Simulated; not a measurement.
# Li4Cl4, r2SCAN: a self-consistent calculation at fixed positions

Program: an electronic-structure code (development build), plane waves with its own PAW datasets. The cell is a known structure type with other elements put in, at an estimated volume, with no exact symmetry. It was generated, and needn't be a real material.

## Input

Lengths are in Å, energies in eV and positions fractional. Keys for the starting density, mixing and convergence are left out.

```yaml
crystal:
  lattice:
    - [-2.59487132, -0.00903152, 2.58764511]
    - [2.58260126, -5.17983598, 2.59343908]
    - [2.62262799, 5.20179867, 2.59733874]
  atoms:
    - { symbol: Li, position: [0.925689, 0.973759, 0.005201] }
    - { symbol: Li, position: [0.030974, 0.495906, 0.507353] }
    - { symbol: Li, position: [0.452889, 0.007965, 0.460565] }
    - { symbol: Li, position: [0.488361, 0.542593, 0.033924] }
    - { symbol: Cl, position: [0.983064, 0.261511, 0.782907] }
    - { symbol: Cl, position: [0.994491, 0.754875, 0.250779] }
    - { symbol: Cl, position: [0.492382, 0.294693, 0.263983] }
    - { symbol: Cl, position: [0.566976, 0.73311, 0.751716] }
kpoints:
  mp_grid: { grid: [5, 3, 3], shift: [0.0, 0.0, 0.5] }
magnetization:
  spin_polarized: false
scf:
  occupations: { method: methfessel_paxton, width: 0.2405 }
hamiltonian:
  pseudopotentials: { kind: paw }
  xc: r2scan
basis:
  ecutwfc: 500
```

## Result

- Free energy: -5170.6650 eV per cell, -646.3331 eV per atom (its zero depends on the PAW datasets)
- Energy extrapolated to zero smearing: -5170.6650 eV per cell
- Valence electrons: 40
- k-points at the start of the run: 23
- Spin: not polarised

Electrons near each atom are the smooth valence density's integral over a sphere (radii in Å: Li 1.40, Cl 1.28). The spheres may overlap, only waves up to 11 Å⁻¹ are summed, and the values aren't ionic charges.

| Atom | Electrons |
|---|---|
| Li 1 | 2.71 |
| Li 2 | 2.70 |
| Li 3 | 2.54 |
| Li 4 | 2.76 |
| Cl 5 | 6.25 |
| Cl 6 | 6.31 |
| Cl 7 | 6.29 |
| Cl 8 | 6.29 |

Long-wave Fourier components of the smooth valence density, as its integral over the cell times exp(-iG·r), in electrons:

| h k l | d, Å | Re | Im |
|---|---|---|---|
| 0 0 1 | 6.016 | 0.79 | -1.07 |
| 0 1 0 | 5.982 | -2.53 | 0.99 |
| 0 1 -1 | 5.191 | -0.03 | 0.40 |
| 0 1 1 | 3.675 | 0.40 | 0.59 |
| 1 0 0 | 3.664 | 0.22 | 2.06 |
| 0 1 -2 | 3.138 | -0.81 | -1.27 |
| 1 0 -1 | 3.137 | 2.90 | 0.65 |
| 1 1 0 | 3.126 | -0.50 | 0.70 |
| 1 -1 0 | 3.124 | 2.70 | 0.59 |
| 0 2 -1 | 3.124 | -3.11 | 0.83 |
| 1 0 1 | 3.123 | -1.37 | 2.79 |
| 0 0 2 | 3.008 | -7.06 | 2.04 |
| 1 1 -1 | 3.001 | -7.08 | 1.68 |
| 0 2 0 | 2.991 | -6.62 | 1.48 |

This state isn't known to be the ground state.
